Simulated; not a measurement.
# Rh2O4, PBE +U with spin-orbit coupling: a self-consistent calculation at fixed positions

Program: an electronic-structure code (development build), plane waves with its own PAW datasets. The cell is a known structure type with other elements put in, at an estimated volume. It was generated, and needn't be a real material.

## Input

Lengths are in Å, energies in eV and positions fractional. Keys for the starting density, mixing and convergence are left out.

```yaml
crystal:
  lattice:
    - [4.57297192, 0.0, 0.0]
    - [0.0, 4.57297192, 0.0]
    - [0.0, 0.0, 3.00605076]
  atoms:
    - { symbol: Rh, position: [0.0, 0.0, 0.0] }
    - { symbol: Rh, position: [0.5, 0.5, 0.5] }
    - { symbol: O, position: [0.304, 0.304, 0.0] }
    - { symbol: O, position: [0.696, 0.696, 0.0] }
    - { symbol: O, position: [0.804, 0.196, 0.5] }
    - { symbol: O, position: [0.196, 0.804, 0.5] }
kpoints:
  mp_grid: { grid: [4, 4, 6], shift: [0.5, 0.5, 0.5] }
magnetization:
  noncollinear: true
  spin_orbit: true
scf:
  occupations: { method: fermi_dirac, width: 0.0322 }
hamiltonian:
  pseudopotentials: { kind: paw_fr }
  xc: pbe
  hubbard:
    projectors: all-electron-ortho-atomic
    sites: [{ species: Rh, l: d, u: 2.86, j: 0.4 }]
basis:
  ecutwfc: 420
```

## Result

- Free energy: -15070.3364 eV per cell, -2511.7227 eV per atom (its zero depends on the PAW datasets)
- Energy extrapolated to zero smearing: -15070.3277 eV per cell
- Valence electrons: 58
- k-points at the start of the run: 9
- Spin: spinor wavefunctions, with every site's spin moment under 0.01 μB

Electrons near each atom are the smooth valence density's integral over a sphere (radii in Å: Rh 1.40, O 0.95). The spheres may overlap, only waves up to 11 Å⁻¹ are summed, and the values aren't ionic charges.

| Atom | Electrons |
|---|---|
| Rh 1 | 17.00 |
| Rh 2 | 17.00 |
| O 3 | 5.70 |
| O 4 | 5.70 |
| O 5 | 5.70 |
| O 6 | 5.70 |

Eigenvalues of the Hubbard occupation matrices (spin and orbital together):

- Rh 1 4d: 0.45 0.45 0.47 0.47 0.85 0.85 0.92 0.92 0.98 0.98
- Rh 2 4d: 0.45 0.45 0.47 0.47 0.85 0.85 0.92 0.92 0.98 0.98

Long-wave Fourier components of the smooth valence density, as its integral over the cell times exp(-iG·r), in electrons:

| h k l | d, Å | Re | Im |
|---|---|---|---|
| 1 1 0 | 3.234 | 24.2 | 0.00 |
| 1 -1 0 | 3.234 | 24.2 | 0.00 |
| 0 1 1 | 2.512 | 12.7 | 0.00 |
| 0 1 -1 | 2.512 | 12.7 | 0.00 |
| 1 0 1 | 2.512 | 12.7 | 0.00 |
| 1 0 -1 | 2.512 | 12.7 | 0.00 |
| 0 2 0 | 2.287 | 5.19 | 0.00 |
| 2 0 0 | 2.287 | 5.19 | 0.00 |
| 1 1 1 | 2.202 | -11.9 | 0.00 |
| 1 1 -1 | 2.202 | -11.9 | 0.00 |
| 1 -1 1 | 2.202 | 11.9 | 0.00 |
| 1 -1 -1 | 2.202 | 11.9 | 0.00 |
| 1 2 0 | 2.045 | 7.33 | 0.00 |
| 1 -2 0 | 2.045 | -7.33 | 0.00 |

A later search on this cell and these settings reached a state 3.7 meV per atom lower, so the state above isn't the ground state.
